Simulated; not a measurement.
# Li3LaBi2Ca2H2Br2, r2SCAN: a self-consistent calculation at fixed positions

Program: an electronic-structure code (development build), plane waves with its own PAW datasets. The cell is a stack of two films. It was generated, and needn't be a real material.

## Input

Lengths are in Å, energies in eV and positions fractional. Keys for the starting density, mixing and convergence are left out.

```yaml
crystal:
  lattice:
    - [8.340929, -0.060812, 0.034816]
    - [-0.586888, -4.319425, -0.003176]
    - [0.034379, 0.001184, 8.593071]
  atoms:
    - { symbol: Li, position: [0.358752, 0.962255, 0.370911] }
    - { symbol: Li, position: [0.072971, 0.302924, 0.383355] }
    - { symbol: Li, position: [0.340919, 0.397116, 0.159011] }
    - { symbol: La, position: [0.696427, 0.616467, 0.391498] }
    - { symbol: Bi, position: [0.070862, 0.75985, 0.195609] }
    - { symbol: Bi, position: [0.586339, 0.077467, 0.085834] }
    - { symbol: Ca, position: [0.410846, 0.869328, 0.657927] }
    - { symbol: Ca, position: [0.129209, 0.376504, 0.846054] }
    - { symbol: H, position: [0.264186, 0.298825, 0.636161] }
    - { symbol: H, position: [0.258157, 0.860506, 0.848459] }
    - { symbol: Br, position: [0.937573, 0.83008, 0.677757] }
    - { symbol: Br, position: [0.585562, 0.333665, 0.848805] }
kpoints:
  mp_grid: { grid: [2, 4, 2], shift: [0.5, 0.5, 0.0] }
magnetization:
  spin_polarized: false
scf:
  occupations: { method: fermi_dirac }
  lower_state_search: "off"
hamiltonian:
  pseudopotentials: { kind: paw }
  xc: r2scan
basis:
  ecutwfc: 500
```

## Result

- Free energy: -40967.6938 eV per cell, -3413.9745 eV per atom (its zero depends on the PAW datasets)
- Energy extrapolated to zero smearing: -40967.6354 eV per cell
- Valence electrons: 86
- k-points at the start of the run: 8
- Spin: not polarised

Electrons near each atom are the smooth valence density's integral over a sphere (radii in Å: Li 1.40, La 1.40, Bi 1.40, Ca 1.40, H 0.66, Br 1.40). The spheres may overlap, only waves up to 11 Å⁻¹ are summed, and the values aren't ionic charges.

| Atom | Electrons |
|---|---|
| Li 1 | 2.66 |
| Li 2 | 2.61 |
| Li 3 | 2.63 |
| La 4 | 8.11 |
| Bi 5 | 12.95 |
| Bi 6 | 13.06 |
| Ca 7 | 8.46 |
| Ca 8 | 8.35 |
| H 9 | 0.64 |
| H 10 | 0.67 |
| Br 11 | 6.11 |
| Br 12 | 6.32 |

Long-wave Fourier components of the smooth valence density, as its integral over the cell times exp(-iG·r), in electrons:

| h k l | d, Å | Re | Im |
|---|---|---|---|
| 0 0 1 | 8.593 | 7.70 | -4.96 |
| 1 0 0 | 8.273 | -4.28 | -3.34 |
| 1 0 1 | 5.984 | 2.35 | -4.55 |
| 1 0 -1 | 5.936 | -7.51 | 1.91 |
| 0 1 0 | 4.324 | 5.38 | 7.47 |
| 0 0 2 | 4.296 | -13.2 | -7.03 |
| 2 0 0 | 4.136 | 12.9 | -20.0 |
| 1 -1 0 | 4.050 | -11.6 | -9.28 |
| 0 1 -1 | 3.863 | -4.32 | -9.25 |
| 0 1 1 | 3.862 | 9.15 | -12.7 |
| 1 0 2 | 3.825 | -13.2 | 14.1 |
| 1 0 -2 | 3.800 | -9.38 | 4.88 |
| 2 0 1 | 3.739 | -5.27 | -17.3 |
| 2 0 -1 | 3.715 | 17.3 | -15.8 |

This state isn't known to be the ground state.
